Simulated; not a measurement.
# Rh3Cr3As3, PBE: a self-consistent calculation at fixed positions

Program: an electronic-structure code (development build), plane waves with its own PAW datasets. The cell is strained, with displaced atoms. It was generated, and needn't be a real material.

## Input

Lengths are in Å, energies in eV and positions fractional. Keys for the starting density, mixing and convergence are left out.

```yaml
crystal:
  lattice:
    - [6.449235, -0.230403, -0.201726]
    - [-3.424153, 5.681145, 0.184861]
    - [-0.117484, 0.056488, 3.674518]
  atoms:
    - { symbol: Rh, position: [0.25316, 0.9765, 0.025029] }
    - { symbol: Rh, position: [0.733031, 0.723034, 0.976751] }
    - { symbol: Rh, position: [0.000963, 0.253933, 0.979096] }
    - { symbol: Cr, position: [0.564399, 0.990331, 0.529446] }
    - { symbol: Cr, position: [0.422603, 0.446224, 0.457534] }
    - { symbol: Cr, position: [0.999733, 0.591452, 0.505463] }
    - { symbol: As, position: [0.961963, 0.965423, 0.475906] }
    - { symbol: As, position: [0.326475, 0.657682, 0.010181] }
    - { symbol: As, position: [0.677515, 0.351976, 0.994282] }
kpoints:
  mp_grid: { grid: [4, 3, 5], shift: [0.5, 0.5, 0.0] }
magnetization:
  spin_polarized: false
scf:
  occupations: { method: fermi_dirac }
  lower_state_search: "off"
hamiltonian:
  pseudopotentials: { kind: paw }
  xc: pbe
basis:
  ecutwfc: 420
```

## Result

- Free energy: -43909.5940 eV per cell, -4878.8438 eV per atom (its zero depends on the PAW datasets)
- Energy extrapolated to zero smearing: -43909.3508 eV per cell
- Valence electrons: 138
- k-points at the start of the run: 30
- Spin: not polarised

Electrons near each atom are the smooth valence density's integral over a sphere (radii in Å: Rh 1.40, Cr 1.40, As 1.40). The spheres may overlap, only waves up to 11 Å⁻¹ are summed, and the values aren't ionic charges.

| Atom | Electrons |
|---|---|
| Rh 1 | 16.47 |
| Rh 2 | 16.85 |
| Rh 3 | 16.47 |
| Cr 4 | 13.25 |
| Cr 5 | 13.32 |
| Cr 6 | 13.36 |
| As 7 | 14.61 |
| As 8 | 14.73 |
| As 9 | 14.55 |

Long-wave Fourier components of the smooth valence density, as its integral over the cell times exp(-iG·r), in electrons:

| h k l | d, Å | Re | Im |
|---|---|---|---|
| 1 -1 0 | 5.740 | 3.56 | -0.01 |
| 0 1 0 | 5.554 | -0.15 | 8.57 |
| 1 0 0 | 5.402 | 3.89 | 2.14 |
| 0 0 1 | 3.668 | 17.0 | -1.02 |
| 1 -2 0 | 3.310 | -0.68 | -7.89 |
| 2 -1 0 | 3.214 | 9.48 | 8.94 |
| 1 -1 -1 | 3.192 | -1.26 | 2.70 |
| 1 1 0 | 3.115 | 9.34 | -5.99 |
| 0 1 1 | 3.100 | -5.48 | -2.64 |
| 1 0 -1 | 3.090 | 3.43 | -2.67 |
| 0 1 -1 | 3.023 | -5.77 | -3.63 |
| 1 -1 1 | 2.998 | -5.90 | -5.09 |
| 1 0 1 | 2.982 | -7.93 | -0.86 |
| 2 -2 0 | 2.870 | 6.87 | 5.51 |

This state isn't known to be the ground state.
